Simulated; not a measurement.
# BrNdBi2O4, PBE: a self-consistent calculation at fixed positions

Program: an electronic-structure code (development build), plane waves with its own PAW datasets. The cell is a known structure type with other elements put in, then strained and with its atoms displaced. It was generated, and needn't be a real material.

## Input

Lengths are in Å, energies in eV and positions fractional. Keys for the starting density, mixing and convergence are left out.

```yaml
crystal:
  lattice:
    - [3.876829, -0.011989, -0.002572]
    - [-0.011989, 3.908263, 0.017805]
    - [-0.00605, 0.041884, 9.175535]
  atoms:
    - { symbol: Br, position: [0.029741, 0.938204, 0.484942] }
    - { symbol: Nd, position: [0.975332, 0.010848, 0.015457] }
    - { symbol: Bi, position: [0.464632, 0.498727, 0.715613] }
    - { symbol: Bi, position: [0.487217, 0.514699, 0.284948] }
    - { symbol: O, position: [0.501115, 0.024022, 0.831691] }
    - { symbol: O, position: [0.038168, 0.474079, 0.878621] }
    - { symbol: O, position: [0.439083, 0.027789, 0.134648] }
    - { symbol: O, position: [0.001496, 0.496875, 0.170972] }
kpoints:
  mp_grid: { grid: [5, 5, 2], shift: [0.0, 0.5, 0.5] }
magnetization:
  spin_polarized: false
scf:
  occupations: { method: fermi_dirac }
  lower_state_search: "off"
hamiltonian:
  pseudopotentials: { kind: paw }
  xc: pbe
basis:
  ecutwfc: 420
```

## Result

- Free energy: -37179.4383 eV per cell, -4647.4298 eV per atom (its zero depends on the PAW datasets)
- Energy extrapolated to zero smearing: -37179.1455 eV per cell
- Valence electrons: 75
- k-points at the start of the run: 25
- Spin: not polarised

Electrons near each atom are the smooth valence density's integral over a sphere (radii in Å: Br 1.40, Nd 1.40, Bi 1.40, O 0.95). The spheres may overlap, only waves up to 11 Å⁻¹ are summed, and the values aren't ionic charges.

| Atom | Electrons |
|---|---|
| Br 1 | 6.10 |
| Nd 2 | 11.73 |
| Bi 3 | 12.71 |
| Bi 4 | 12.71 |
| O 5 | 5.65 |
| O 6 | 5.65 |
| O 7 | 5.71 |
| O 8 | 5.71 |

Long-wave Fourier components of the smooth valence density, as its integral over the cell times exp(-iG·r), in electrons:

| h k l | d, Å | Re | Im |
|---|---|---|---|
| 0 0 1 | 9.175 | 14.1 | -2.18 |
| 0 0 2 | 4.588 | -11.6 | -0.71 |
| 0 1 0 | 3.908 | -7.17 | -0.76 |
| 1 0 0 | 3.877 | -6.47 | -5.51 |
| 0 1 1 | 3.607 | 9.76 | -3.26 |
| 0 1 -1 | 3.584 | 6.83 | -4.21 |
| 1 0 -1 | 3.573 | 7.89 | 3.29 |
| 1 0 1 | 3.569 | 9.18 | -2.45 |
| 0 0 3 | 3.058 | -2.60 | -1.74 |
| 0 1 2 | 2.988 | 22.3 | -1.58 |
| 1 0 -2 | 2.963 | 24.2 | 2.61 |
| 0 1 -2 | 2.962 | 22.4 | 2.53 |
| 1 0 2 | 2.959 | 22.5 | 2.76 |
| 1 -1 0 | 2.761 | 5.76 | 1.65 |

This state isn't known to be the ground state.
